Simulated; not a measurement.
# Si8Li4Ca4, a composed functional: a self-consistent calculation at fixed positions

Program: an electronic-structure code (development build), plane waves with its own PAW datasets. The cell is strained, with displaced atoms. It was generated, and needn't be a real material.

## Input

Lengths are in Å, energies in eV and positions fractional. Keys for the starting density, mixing and convergence are left out.

```yaml
crystal:
  lattice:
    - [8.360353, -0.025997, -0.017266]
    - [-0.012379, 3.78391, -0.140256]
    - [-0.02313, -0.394562, 10.331285]
  atoms:
    - { symbol: Si, position: [0.207623, 0.206039, 0.422473] }
    - { symbol: Si, position: [0.232479, 0.674862, 0.934658] }
    - { symbol: Si, position: [0.726264, 0.250081, 0.075278] }
    - { symbol: Si, position: [0.768686, 0.755721, 0.5621] }
    - { symbol: Li, position: [0.014482, 0.27946, 0.621592] }
    - { symbol: Li, position: [0.495668, 0.758017, 0.095217] }
    - { symbol: Li, position: [0.499851, 0.205812, 0.863862] }
    - { symbol: Li, position: [0.994884, 0.7757, 0.373487] }
    - { symbol: Si, position: [0.720242, 0.205241, 0.683072] }
    - { symbol: Si, position: [0.844996, 0.77238, 0.16914] }
    - { symbol: Si, position: [0.156982, 0.175962, 0.834177] }
    - { symbol: Si, position: [0.349242, 0.768306, 0.332232] }
    - { symbol: Ca, position: [0.128248, 0.237296, 0.152208] }
    - { symbol: Ca, position: [0.385165, 0.75463, 0.650203] }
    - { symbol: Ca, position: [0.622847, 0.257654, 0.33373] }
    - { symbol: Ca, position: [0.858735, 0.742428, 0.85483] }
kpoints:
  mp_grid: { grid: [2, 5, 2], shift: [0.0, 0.0, 0.0] }
magnetization:
  spin_polarized: false
scf:
  occupations: { method: fermi_dirac }
  lower_state_search: "off"
hamiltonian:
  pseudopotentials: { kind: paw }
  xc: { exchange: r2scan, correlation: pbe }
basis:
  ecutwfc: 500
```

## Result

- Free energy: -13225.4680 eV per cell, -826.5917 eV per atom (its zero depends on the PAW datasets)
- Energy extrapolated to zero smearing: -13225.3920 eV per cell
- Valence electrons: 84
- k-points at the start of the run: 12
- Spin: not polarised

Electrons near each atom are the smooth valence density's integral over a sphere (radii in Å: Si 1.40, Li 1.40, Ca 1.40). The spheres may overlap, only waves up to 11 Å⁻¹ are summed, and the values aren't ionic charges.

| Atom | Electrons |
|---|---|
| Si 1 | 3.41 |
| Si 2 | 3.53 |
| Si 3 | 3.46 |
| Si 4 | 3.50 |
| Li 5 | 2.80 |
| Li 6 | 2.68 |
| Li 7 | 2.66 |
| Li 8 | 2.87 |
| Si 9 | 3.61 |
| Si 10 | 3.47 |
| Si 11 | 3.57 |
| Si 12 | 3.41 |
| Ca 13 | 8.46 |
| Ca 14 | 8.36 |
| Ca 15 | 8.45 |
| Ca 16 | 8.49 |

Long-wave Fourier components of the smooth valence density, as its integral over the cell times exp(-iG·r), in electrons:

| h k l | d, Å | Re | Im |
|---|---|---|---|
| 0 0 1 | 10.309 | 1.41 | -0.73 |
| 1 0 0 | 8.360 | 1.13 | 1.26 |
| 1 0 -1 | 6.508 | 8.50 | 0.37 |
| 1 0 1 | 6.479 | 6.78 | 0.65 |
| 0 0 2 | 5.155 | -9.38 | 0.22 |
| 1 0 -2 | 4.397 | 7.34 | -1.40 |
| 1 0 2 | 4.379 | -5.15 | -1.02 |
| 2 0 0 | 4.180 | -4.18 | -0.79 |
| 2 0 -1 | 3.880 | 15.7 | -0.05 |
| 2 0 1 | 3.868 | -18.3 | -2.17 |
| 0 1 0 | 3.776 | 2.36 | 0.16 |
| 0 1 -1 | 3.635 | 11.9 | -0.17 |
| 0 1 1 | 3.462 | -12.3 | -0.35 |
| 1 -1 0 | 3.450 | 0.80 | 0.36 |

This state isn't known to be the ground state.
